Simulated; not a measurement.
# Ba2Ge4Os2, a composed functional: a self-consistent calculation at fixed positions

Program: an electronic-structure code (development build), plane waves with its own PAW datasets. The cell is a known structure type with other elements put in, then strained and with its atoms displaced. It was generated, and needn't be a real material.

## Input

Lengths are in Å, energies in eV and positions fractional. Keys for the starting density, mixing and convergence are left out.

```yaml
crystal:
  lattice:
    - [4.192096, 0.1092, 0.023594]
    - [1.954245, -5.262465, -0.095679]
    - [-0.042897, -0.150483, -7.771821]
  atoms:
    - { symbol: Ba, position: [0.056787, 0.866037, 0.765226] }
    - { symbol: Ba, position: [0.940342, 0.124859, 0.198116] }
    - { symbol: Ge, position: [0.252161, 0.389967, 0.961001] }
    - { symbol: Ge, position: [0.675119, 0.675258, 0.429645] }
    - { symbol: Ge, position: [0.634914, 0.65686, 0.069925] }
    - { symbol: Ge, position: [0.275221, 0.31405, 0.549366] }
    - { symbol: Os, position: [0.843767, 0.454698, 0.747865] }
    - { symbol: Os, position: [0.147729, 0.571887, 0.270672] }
kpoints:
  mp_grid: { grid: [3, 2, 2], shift: [0, 0, 0] }
magnetization:
  spin_polarized: false
scf:
  occupations: { method: fermi_dirac }
hamiltonian:
  pseudopotentials: { kind: paw }
  xc: { exchange: pbesol, correlation: pbesol, exx: { coeff: 0.089 } }
basis:
  ecutwfc: 420
```

## Result

The hybrid ran on the mesh above. Its free energy and density were then corrected to a 5×4×3 mesh, by adding the change that a PBEsol run showed between the two meshes.

- Free energy: -51303.4525 eV per cell, -6412.9316 eV per atom (its zero depends on the PAW datasets)
- Valence electrons: 108
- k-points at the start of the run: 8
- Spin: not polarised

Electrons near each atom are the smooth valence density's integral over a sphere (radii in Å: Ba 1.40, Ge 1.40, Os 1.40). The spheres may overlap, only waves up to 11 Å⁻¹ are summed, and the values aren't ionic charges.

| Atom | Electrons |
|---|---|
| Ba 1 | 7.55 |
| Ba 2 | 7.54 |
| Ge 3 | 13.31 |
| Ge 4 | 13.18 |
| Ge 5 | 13.12 |
| Ge 6 | 13.08 |
| Os 7 | 15.09 |
| Os 8 | 15.18 |

Long-wave Fourier components of the smooth valence density, as its integral over the cell times exp(-iG·r), in electrons:

| h k l | d, Å | Re | Im |
|---|---|---|---|
| 0 0 1 | 7.767 | 1.61 | -3.45 |
| 0 1 0 | 5.309 | -41.7 | 4.37 |
| 0 1 1 | 4.465 | 11.9 | 1.32 |
| 0 1 -1 | 4.305 | -16.0 | 0.29 |
| 1 0 0 | 3.967 | 8.81 | -3.42 |
| 0 0 2 | 3.884 | 1.11 | -0.69 |
| 1 1 0 | 3.828 | -22.0 | -4.42 |
| 1 0 -1 | 3.567 | 1.31 | -4.60 |
| 1 0 1 | 3.499 | -0.78 | 3.98 |
| 1 1 1 | 3.441 | 11.9 | -2.13 |
| 1 1 -1 | 3.426 | 2.13 | 1.12 |
| 0 1 2 | 3.194 | -9.36 | -7.95 |
| 0 1 -2 | 3.077 | 2.82 | -0.38 |
| 1 0 -2 | 2.809 | -23.6 | -8.62 |

This state isn't known to be the ground state.
